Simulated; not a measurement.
# Al3Si2Tb2, PBE +U: a self-consistent calculation at fixed positions

Program: an electronic-structure code (development build), plane waves with its own PAW datasets. The cell matches entry 1526742 of the Crystallography Open Database, at 1.005 times its volume per atom.

## Input

Lengths are in Å, energies in eV and positions fractional. Keys for the starting density, mixing and convergence are left out.

```yaml
crystal:
  lattice:
    - [5.10771679, 2.02615617, 0.0]
    - [5.10771679, -2.02615617, 0.0]
    - [1.27677392, 0.0, -6.50178236]
  atoms:
    - { symbol: Al, position: [0.0, 0.0, 0.0] }
    - { symbol: Al, position: [0.306, 0.306, 0.8662] }
    - { symbol: Al, position: [0.694, 0.694, 0.1338] }
    - { symbol: Si, position: [0.0931, 0.0931, 0.3596] }
    - { symbol: Si, position: [0.9069, 0.9069, 0.6404] }
    - { symbol: Tb, position: [0.61976, 0.61976, 0.67775], spin: 3.0 }
    - { symbol: Tb, position: [0.38024, 0.38024, 0.32225], spin: -3.0 }
kpoints:
  mp_grid: { grid: [5, 5, 3], shift: [0.0, 0.0, 0.5] }
magnetization:
  spin_polarized: true
scf:
  occupations: { method: fermi_dirac }
  lower_state_search: "off"
hamiltonian:
  pseudopotentials: { kind: paw }
  xc: pbe
  hubbard:
    projectors: all-electron-ortho-atomic
    sites: [{ species: Tb, l: f, u_eff: 2.17 }]
basis:
  ecutwfc: 420
```

## Result

- Free energy: -22774.9486 eV per cell, -3253.5641 eV per atom (its zero depends on the PAW datasets)
- Valence electrons: 55
- Spin: collinear
- Total spin moment of the cell: about 0.0 μB

Electrons near each atom are the smooth valence density's integral over a sphere (radii in Å: Al 1.40, Si 1.40, Tb 1.40). The spheres may overlap, only waves up to 11 Å⁻¹ are summed, and the values aren't ionic charges. The spin moments are the program's own, from other spheres that don't overlap.

| Atom | Electrons | Spin moment, μB |
|---|---|---|
| Al 1 | 2.06 | 0.00 |
| Al 2 | 2.10 | 0.00 |
| Al 3 | 2.10 | 0.00 |
| Si 4 | 3.52 | 0.00 |
| Si 5 | 3.52 | 0.00 |
| Tb 6 | 16.84 | 6.03 |
| Tb 7 | 16.84 | -6.03 |

Long-wave Fourier components of the smooth valence density, as its integral over the cell times exp(-iG·r), in electrons:

| h k l | d, Å | Re | Im |
|---|---|---|---|
| 0 0 1 | 6.502 | -13.6 | 0.00 |
| 1 1 0 | 5.012 | 3.13 | 0.00 |
| 1 1 1 | 4.401 | 19.6 | 0.00 |
| 0 1 0 | 3.757 | -16.2 | 0.00 |
| 1 0 0 | 3.757 | -16.2 | 0.00 |
| 1 1 -1 | 3.644 | -21.9 | 0.00 |
| 0 1 1 | 3.360 | -8.67 | 0.00 |
| 1 0 1 | 3.360 | -8.67 | 0.00 |
| 0 0 2 | 3.251 | -15.0 | 0.00 |
| 0 1 -1 | 3.156 | 21.5 | 0.00 |
| 1 0 -1 | 3.156 | 21.5 | 0.00 |
| 1 1 2 | 3.005 | -17.2 | 0.00 |
| 1 2 0 | 2.578 | 12.9 | 0.00 |
| 2 1 0 | 2.578 | 12.9 | 0.00 |

This state isn't known to be the ground state. An open f shell has many self-consistent states, and a run often ends in a higher one.
